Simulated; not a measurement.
# F6YCs2Mn, LDA +U: a self-consistent calculation at fixed positions

Program: an electronic-structure code (development build), plane waves with its own PAW datasets. The cell is a known structure type with other elements put in, at an estimated volume. It was generated, and needn't be a real material.

## Input

Lengths are in Å, energies in eV and positions fractional. Keys for the starting density, mixing and convergence are left out.

```yaml
crystal:
  lattice:
    - [0.0, 4.455372, 4.455372]
    - [4.455372, 0.0, 4.455372]
    - [4.455372, 4.455372, 0.0]
  atoms:
    - { symbol: F, position: [0.75, 0.25, 0.25] }
    - { symbol: F, position: [0.25, 0.75, 0.25] }
    - { symbol: F, position: [0.25, 0.75, 0.75] }
    - { symbol: F, position: [0.75, 0.25, 0.75] }
    - { symbol: F, position: [0.25, 0.25, 0.75] }
    - { symbol: F, position: [0.75, 0.75, 0.25] }
    - { symbol: "Y", position: [0.0, 0.0, 0.0] }
    - { symbol: Cs, position: [0.25, 0.25, 0.25] }
    - { symbol: Cs, position: [0.75, 0.75, 0.75] }
    - { symbol: Mn, position: [0.5, 0.5, 0.5] }
kpoints:
  mp_grid: { grid: [4, 4, 4], shift: [0.0, 0.0, 0.0] }
magnetization:
  spin_polarized: false
scf:
  occupations: { method: cold, width: 0.017 }
  lower_state_search: "off"
hamiltonian:
  pseudopotentials: { kind: paw }
  xc: lda
  hubbard:
    projectors: all-electron-ortho-atomic
    sites: [{ species: Mn, l: d, u_eff: 6.59 }]
basis:
  ecutwfc: 420
```

## Result

- Free energy: -23367.3141 eV per cell, -2336.7314 eV per atom (its zero depends on the PAW datasets)
- Energy extrapolated to zero smearing: -23367.3141 eV per cell
- Valence electrons: 86
- k-points at the start of the run: 8
- Spin: not polarised

Electrons near each atom are the smooth valence density's integral over a sphere (radii in Å: F 0.96, Y 1.40, Cs 1.40, Mn 1.40). The spheres may overlap, only waves up to 11 Å⁻¹ are summed, and the values aren't ionic charges.

| Atom | Electrons |
|---|---|
| F 1 | 6.68 |
| F 2 | 6.68 |
| F 3 | 6.68 |
| F 4 | 6.68 |
| F 5 | 6.68 |
| F 6 | 6.68 |
| Y 7 | 8.96 |
| Cs 8 | 6.69 |
| Cs 9 | 6.69 |
| Mn 10 | 14.20 |

Eigenvalues of the Hubbard occupation matrices (for one spin):

- Mn 10 3d: 0.04 0.04 0.98 0.98 0.98

Long-wave Fourier components of the smooth valence density, as its integral over the cell times exp(-iG·r), in electrons:

| h k l | d, Å | Re | Im |
|---|---|---|---|
| 0 0 1 | 5.145 | -5.09 | 0.00 |
| 0 1 0 | 5.145 | -5.09 | 0.00 |
| 1 0 0 | 5.145 | -5.09 | 0.00 |
| 1 1 1 | 5.145 | -5.09 | 0.00 |
| 0 1 1 | 4.455 | 22.0 | 0.00 |
| 1 0 1 | 4.455 | 22.0 | 0.00 |
| 1 1 0 | 4.455 | 22.0 | 0.00 |
| 0 1 -1 | 3.150 | 11.6 | 0.00 |
| 1 0 -1 | 3.150 | 11.6 | 0.00 |
| 1 1 2 | 3.150 | 11.6 | 0.00 |
| 1 2 1 | 3.150 | 11.6 | 0.00 |
| 1 -1 0 | 3.150 | 11.6 | 0.00 |
| 2 1 1 | 3.150 | 11.6 | 0.00 |
| 0 1 2 | 2.687 | -5.18 | 0.00 |

This state isn't known to be the ground state.
